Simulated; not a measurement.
# PbTiO3, a composed functional: a self-consistent calculation at fixed positions

Program: an electronic-structure code (development build), plane waves with its own PAW datasets. The cell matches entry 9011193 of the Crystallography Open Database, at 1.036 times its volume per atom.

## Input

Lengths are in Å, energies in eV and positions fractional. Keys for the starting density, mixing and convergence are left out.

```yaml
crystal:
  lattice:
    - [4.01715847, 0.0, 0.0]
    - [0.0, 4.01715847, 0.0]
    - [0.0, 0.0, 4.01715847]
  atoms:
    - { symbol: Pb, position: [0.0, 0.0, 0.0] }
    - { symbol: Ti, position: [0.5, 0.5, 0.5], spin: 1.0 }
    - { symbol: O, position: [0.5, 0.5, 0.0] }
    - { symbol: O, position: [0.5, 0.0, 0.5] }
    - { symbol: O, position: [0.0, 0.5, 0.5] }
kpoints:
  mp_grid: { grid: [3, 3, 3], shift: [0, 0, 0] }
magnetization:
  spin_polarized: true
scf:
  occupations: { method: fermi_dirac }
hamiltonian:
  pseudopotentials: { kind: paw }
  xc: { preset: r2scan0, exx: 0.254 }
basis:
  ecutwfc: 500
```

## Result

The hybrid ran on the mesh above. Its free energy and density were then corrected to a 5×5×5 mesh, by adding the change that an r2SCAN run showed between the two meshes.

- Free energy: -16130.1155 eV per cell, -3226.0231 eV per atom (its zero depends on the PAW datasets)
- Valence electrons: 44
- k-points at the start of the run: 4
- Spin: collinear, with every site's spin moment under 0.01 μB

Electrons near each atom are the smooth valence density's integral over a sphere (radii in Å: Pb 1.40, Ti 1.40, O 0.95). The spheres may overlap, only waves up to 11 Å⁻¹ are summed, and the values aren't ionic charges.

| Atom | Electrons |
|---|---|
| Pb 1 | 11.71 |
| Ti 2 | 11.44 |
| O 3 | 5.72 |
| O 4 | 5.72 |
| O 5 | 5.72 |

Long-wave Fourier components of the smooth valence density, as its integral over the cell times exp(-iG·r), in electrons:

| h k l | d, Å | Re | Im |
|---|---|---|---|
| 0 0 1 | 4.017 | -4.31 | 0.00 |
| 0 1 0 | 4.017 | -4.31 | 0.00 |
| 1 0 0 | 4.017 | -4.31 | 0.00 |
| 0 1 1 | 2.841 | 9.36 | 0.00 |
| 0 1 -1 | 2.841 | 9.36 | 0.00 |
| 1 0 1 | 2.841 | 9.36 | 0.00 |
| 1 0 -1 | 2.841 | 9.36 | 0.00 |
| 1 1 0 | 2.841 | 9.36 | 0.00 |
| 1 -1 0 | 2.841 | 9.36 | 0.00 |
| 1 1 1 | 2.319 | 10.9 | 0.00 |
| 1 1 -1 | 2.319 | 10.9 | 0.00 |
| 1 -1 1 | 2.319 | 10.9 | 0.00 |
| 1 -1 -1 | 2.319 | 10.9 | 0.00 |
| 0 0 2 | 2.009 | 18.3 | 0.00 |

This state isn't known to be the ground state. A hybrid can settle in a wrong state on a partly filled d or f shell, so these values are doubtful.
